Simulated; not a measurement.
# Ba2ErOsO6, a composed functional: a self-consistent calculation at fixed positions

Program: an electronic-structure code (development build), plane waves with its own PAW datasets. The cell is a known structure type with other elements put in, at an estimated volume. It was generated, and needn't be a real material.

## Input

Lengths are in Å, energies in eV and positions fractional. Keys for the starting density, mixing and convergence are left out.

```yaml
crystal:
  lattice:
    - [0.0, 4.205412, 4.205412]
    - [4.205412, 0.0, 4.205412]
    - [4.205412, 4.205412, 0.0]
  atoms:
    - { symbol: Ba, position: [0.25, 0.25, 0.25] }
    - { symbol: Ba, position: [0.75, 0.75, 0.75] }
    - { symbol: Er, position: [0.5, 0.5, 0.5] }
    - { symbol: Os, position: [0.0, 0.0, 0.0] }
    - { symbol: O, position: [0.767, 0.233, 0.233] }
    - { symbol: O, position: [0.233, 0.767, 0.233] }
    - { symbol: O, position: [0.233, 0.767, 0.767] }
    - { symbol: O, position: [0.767, 0.233, 0.767] }
    - { symbol: O, position: [0.233, 0.233, 0.767] }
    - { symbol: O, position: [0.767, 0.767, 0.233] }
kpoints:
  mp_grid: { grid: [4, 4, 4], shift: [0.0, 0.0, 0.0] }
magnetization:
  spin_polarized: false
scf:
  occupations: { method: fermi_dirac }
  lower_state_search: "off"
hamiltonian:
  pseudopotentials: { kind: paw }
  xc: { exchange: { pbe: 0.14, b88: 0.86 }, correlation: pbesol }
basis:
  ecutwfc: 420
```

## Result

- Free energy: -38949.3693 eV per cell, -3894.9369 eV per atom (its zero depends on the PAW datasets)
- Energy extrapolated to zero smearing: -38949.0703 eV per cell
- Valence electrons: 94
- k-points at the start of the run: 8
- Spin: not polarised

Electrons near each atom are the smooth valence density's integral over a sphere (radii in Å: Ba 1.40, Er 1.40, Os 1.40, O 0.95). The spheres may overlap, only waves up to 11 Å⁻¹ are summed, and the values aren't ionic charges.

| Atom | Electrons |
|---|---|
| Ba 1 | 7.37 |
| Ba 2 | 7.37 |
| Er 3 | 20.26 |
| Os 4 | 15.55 |
| O 5 | 5.70 |
| O 6 | 5.70 |
| O 7 | 5.70 |
| O 8 | 5.70 |
| O 9 | 5.70 |
| O 10 | 5.70 |

Long-wave Fourier components of the smooth valence density, as the integral over the cell of the density times exp(-iG·r), in electrons:

| h k l | d, Å | Re | Im |
|---|---|---|---|
| 0 0 1 | 4.856 | -2.37 | 0.00 |
| 0 1 0 | 4.856 | -2.37 | 0.00 |
| 1 0 0 | 4.856 | -2.37 | 0.00 |
| 1 1 1 | 4.856 | -2.37 | 0.00 |
| 0 1 1 | 4.205 | 28.5 | 0.00 |
| 1 0 1 | 4.205 | 28.5 | 0.00 |
| 1 1 0 | 4.205 | 28.5 | 0.00 |
| 0 1 -1 | 2.974 | 21.4 | 0.00 |
| 1 0 -1 | 2.974 | 21.4 | 0.00 |
| 1 1 2 | 2.974 | 21.4 | 0.00 |
| 1 2 1 | 2.974 | 21.4 | 0.00 |
| 1 -1 0 | 2.974 | 21.4 | 0.00 |
| 2 1 1 | 2.974 | 21.4 | 0.00 |
| 0 1 2 | 2.536 | -6.36 | 0.00 |

This state isn't known to be the ground state. Spin polarisation was switched off, and a magnetic state may lie much lower.
